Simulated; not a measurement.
# Tl2Sm2, LDA: a self-consistent calculation at fixed positions

Program: an electronic-structure code (development build), plane waves with its own PAW datasets. The cell is a known structure type with other elements put in, at an estimated volume, with no exact symmetry. It was generated, and needn't be a real material.

## Input

Lengths are in Å, energies in eV and positions fractional. Keys for the starting density, mixing and convergence are left out.

```yaml
crystal:
  lattice:
    - [3.870007, -0.011726, -3.788661]
    - [-0.034855, 3.749023, -0.023129]
    - [3.827231, -0.057984, 3.745886]
  atoms:
    - { symbol: Tl, position: [0.984439, 0.430763, 0.39013] }
    - { symbol: Tl, position: [0.601432, 0.452158, 0.998769] }
    - { symbol: Sm, position: [0.01331, 0.965332, 0.989509], spin: 4.92, spin_axis: [0.0, 0.0, 1.0] }
    - { symbol: Sm, position: [0.491934, 0.995628, 0.422341], spin: 4.92, spin_axis: [1.0, 0.0, 0.0] }
kpoints:
  mp_grid: { grid: [4, 5, 4], shift: [0.0, 0.0, 0.5] }
magnetization:
  noncollinear: true
  spin_orbit: false
scf:
  occupations: { method: cold, width: 0.0693 }
hamiltonian:
  pseudopotentials: { kind: paw }
  xc: lda
basis:
  ecutwfc: 420
```

## Result

The moments were held by a constraint that the input above leaves out: spin_locking {"lock_directions": true}.

- Free energy: -38390.2661 eV per cell, -9597.5665 eV per atom (its zero depends on the PAW datasets)
- Energy extrapolated to zero smearing: -38390.2707 eV per cell
- Valence electrons: 58
- k-points at the start of the run: 40
- Spin: spinor wavefunctions
- Total spin moment of the cell: about (6.0, 0.0, 6.0) μB

Electrons near each atom are the smooth valence density's integral over a sphere (radii in Å: Tl 1.40, Sm 1.40). The spheres may overlap, only waves up to 11 Å⁻¹ are summed, and the values aren't ionic charges. The spin moments are the program's own, under a smooth weight round each atom that overlaps its neighbours', so an atom can show some of a neighbour's spin and they needn't add up to the total.

| Atom | Electrons | Spin moment (x, y, z), μB |
|---|---|---|
| Tl 1 | 11.55 | 0.01, 0.00, 0.03 |
| Tl 2 | 11.55 | 0.02, 0.00, 0.02 |
| Sm 3 | 13.96 | 0.00, 0.00, 5.36 |
| Sm 4 | 13.85 | 5.38, 0.00, 0.00 |

Long-wave Fourier components of the smooth valence density, as its integral over the cell times exp(-iG·r), in electrons:

| h k l | d, Å | Re | Im |
|---|---|---|---|
| 1 0 0 | 5.415 | 2.01 | 5.59 |
| 0 0 1 | 5.353 | 3.90 | -11.8 |
| 1 0 1 | 3.848 | 6.68 | 4.27 |
| 1 0 -1 | 3.767 | 6.08 | 3.92 |
| 0 1 0 | 3.748 | 4.93 | -3.58 |
| 0 1 -1 | 3.102 | 0.92 | 1.57 |
| 1 -1 0 | 3.088 | -2.90 | -6.18 |
| 1 1 0 | 3.076 | 0.53 | -5.38 |
| 0 1 1 | 3.040 | -2.87 | 2.24 |
| 1 -1 1 | 2.710 | 23.9 | -0.76 |
| 2 0 0 | 2.707 | 23.4 | -5.15 |
| 0 0 2 | 2.677 | 19.2 | 13.5 |
| 1 1 -1 | 2.674 | 26.4 | -5.52 |
| 1 1 1 | 2.661 | 21.8 | 9.35 |

An open f shell has many self-consistent states, and a run often ends in a higher one.
